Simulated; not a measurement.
# F6BaAgCs2, PBE: a self-consistent calculation at fixed positions

Program: an electronic-structure code (development build), plane waves with its own PAW datasets. The cell is a known structure type with other elements put in, at an estimated volume. It was generated, and needn't be a real material.

## Input

Lengths are in Å, energies in eV and positions fractional. Keys for the starting density, mixing and convergence are left out.

```yaml
crystal:
  lattice:
    - [0.0, 4.592525, 4.592525]
    - [4.592525, 0.0, 4.592525]
    - [4.592525, 4.592525, 0.0]
  atoms:
    - { symbol: F, position: [0.77, 0.23, 0.23] }
    - { symbol: F, position: [0.23, 0.77, 0.23] }
    - { symbol: F, position: [0.23, 0.77, 0.77] }
    - { symbol: F, position: [0.77, 0.23, 0.77] }
    - { symbol: F, position: [0.23, 0.23, 0.77] }
    - { symbol: F, position: [0.77, 0.77, 0.23] }
    - { symbol: Ba, position: [0.5, 0.5, 0.5] }
    - { symbol: Ag, position: [0.0, 0.0, 0.0] }
    - { symbol: Cs, position: [0.25, 0.25, 0.25] }
    - { symbol: Cs, position: [0.75, 0.75, 0.75] }
kpoints:
  mp_grid: { grid: [4, 4, 4], shift: [0.0, 0.0, 0.0] }
magnetization:
  spin_polarized: false
scf:
  occupations: { method: fermi_dirac, width: 0.1177 }
  lower_state_search: "off"
hamiltonian:
  pseudopotentials: { kind: paw }
  xc: pbe
basis:
  ecutwfc: 420
```

## Result

- Free energy: -29740.0132 eV per cell, -2974.0013 eV per atom (its zero depends on the PAW datasets)
- Energy extrapolated to zero smearing: -29739.8978 eV per cell
- Valence electrons: 89
- k-points at the start of the run: 8
- Spin: not polarised

Electrons near each atom are the smooth valence density's integral over a sphere (radii in Å: F 0.96, Ba 1.40, Ag 1.40, Cs 1.40). The spheres may overlap, only waves up to 11 Å⁻¹ are summed, and the values aren't ionic charges.

| Atom | Electrons |
|---|---|
| F 1 | 6.70 |
| F 2 | 6.70 |
| F 3 | 6.70 |
| F 4 | 6.70 |
| F 5 | 6.70 |
| F 6 | 6.70 |
| Ba 7 | 7.49 |
| Ag 8 | 18.21 |
| Cs 9 | 6.69 |
| Cs 10 | 6.69 |

Long-wave Fourier components of the smooth valence density, as its integral over the cell times exp(-iG·r), in electrons:

| h k l | d, Å | Re | Im |
|---|---|---|---|
| 0 0 1 | 5.303 | 14.5 | 0.00 |
| 0 1 0 | 5.303 | 14.5 | 0.00 |
| 1 0 0 | 5.303 | 14.5 | 0.00 |
| 1 1 1 | 5.303 | 14.5 | 0.00 |
| 0 1 1 | 4.593 | 24.1 | 0.00 |
| 1 0 1 | 4.593 | 24.1 | 0.00 |
| 1 1 0 | 4.593 | 24.1 | 0.00 |
| 0 1 -1 | 3.247 | 13.4 | 0.00 |
| 1 0 -1 | 3.247 | 13.4 | 0.00 |
| 1 1 2 | 3.247 | 13.4 | 0.00 |
| 1 2 1 | 3.247 | 13.4 | 0.00 |
| 1 -1 0 | 3.247 | 13.4 | 0.00 |
| 2 1 1 | 3.247 | 13.4 | 0.00 |
| 0 1 2 | 2.769 | 7.61 | 0.00 |

This state isn't known to be the ground state.
